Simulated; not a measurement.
# S4Tl3Ta, PBE: a self-consistent calculation at fixed positions

Program: an electronic-structure code (development build), plane waves with its own PAW datasets. The cell is strained, with displaced atoms. It was generated, and needn't be a real material.

## Input

Lengths are in Å, energies in eV and positions fractional. Keys for the starting density, mixing and convergence are left out.

```yaml
crystal:
  lattice:
    - [-3.828323, 3.833966, 3.827491]
    - [3.837723, -3.825241, 3.828166]
    - [3.823806, 3.820724, -3.818766]
  atoms:
    - { symbol: S, position: [0.366109, 0.357937, 0.365689] }
    - { symbol: S, position: [0.604997, 0.965566, 0.938935] }
    - { symbol: S, position: [0.966509, 0.968269, 0.606431] }
    - { symbol: S, position: [0.982516, 0.63571, 0.037509] }
    - { symbol: Tl, position: [0.996028, 0.533683, 0.503818] }
    - { symbol: Tl, position: [0.473609, 0.980813, 0.472099] }
    - { symbol: Tl, position: [0.532909, 0.535634, 0.054823] }
    - { symbol: Ta, position: [0.988504, 0.980508, 0.964679] }
kpoints:
  mp_grid: { grid: [4, 4, 4], shift: [0.0, 0.5, 0.5] }
magnetization:
  spin_polarized: false
scf:
  occupations: { method: fermi_dirac }
  lower_state_search: "off"
hamiltonian:
  pseudopotentials: { kind: paw }
  xc: pbe
basis:
  ecutwfc: 420
```

## Result

- Free energy: -47876.9175 eV per cell, -5984.6147 eV per atom (its zero depends on the PAW datasets)
- Energy extrapolated to zero smearing: -47876.9173 eV per cell
- Valence electrons: 76
- k-points at the start of the run: 32
- Spin: not polarised

Electrons near each atom are the smooth valence density's integral over a sphere (radii in Å: S 1.32, Tl 1.40, Ta 1.40). The spheres may overlap, only waves up to 11 Å⁻¹ are summed, and the values aren't ionic charges.

| Atom | Electrons |
|---|---|
| S 1 | 5.18 |
| S 2 | 5.22 |
| S 3 | 5.35 |
| S 4 | 5.24 |
| Tl 5 | 11.17 |
| Tl 6 | 11.19 |
| Tl 7 | 11.18 |
| Ta 8 | 11.03 |

Long-wave Fourier components of the smooth valence density, as the integral over the cell of the density times exp(-iG·r), in electrons:

| h k l | d, Å | Re | Im |
|---|---|---|---|
| 0 1 0 | 5.422 | 3.23 | 8.73 |
| 1 0 0 | 5.419 | 2.43 | 2.29 |
| 1 -1 0 | 5.418 | 3.77 | -3.60 |
| 0 0 1 | 5.412 | 1.16 | -2.80 |
| 1 0 -1 | 5.409 | 3.57 | -1.48 |
| 0 1 -1 | 5.407 | 2.08 | -4.99 |
| 1 -1 -1 | 3.831 | 25.1 | 2.53 |
| 1 1 -1 | 3.828 | 24.0 | -2.92 |
| 1 -1 1 | 3.827 | 21.4 | 1.26 |
| 1 1 0 | 3.130 | -3.37 | 4.75 |
| 1 -2 0 | 3.130 | -1.89 | 7.76 |
| 0 1 1 | 3.130 | -1.69 | 10.6 |
| 1 0 1 | 3.128 | -3.00 | 12.7 |
| 2 -1 0 | 3.128 | -0.76 | -5.65 |

This state isn't known to be the ground state.
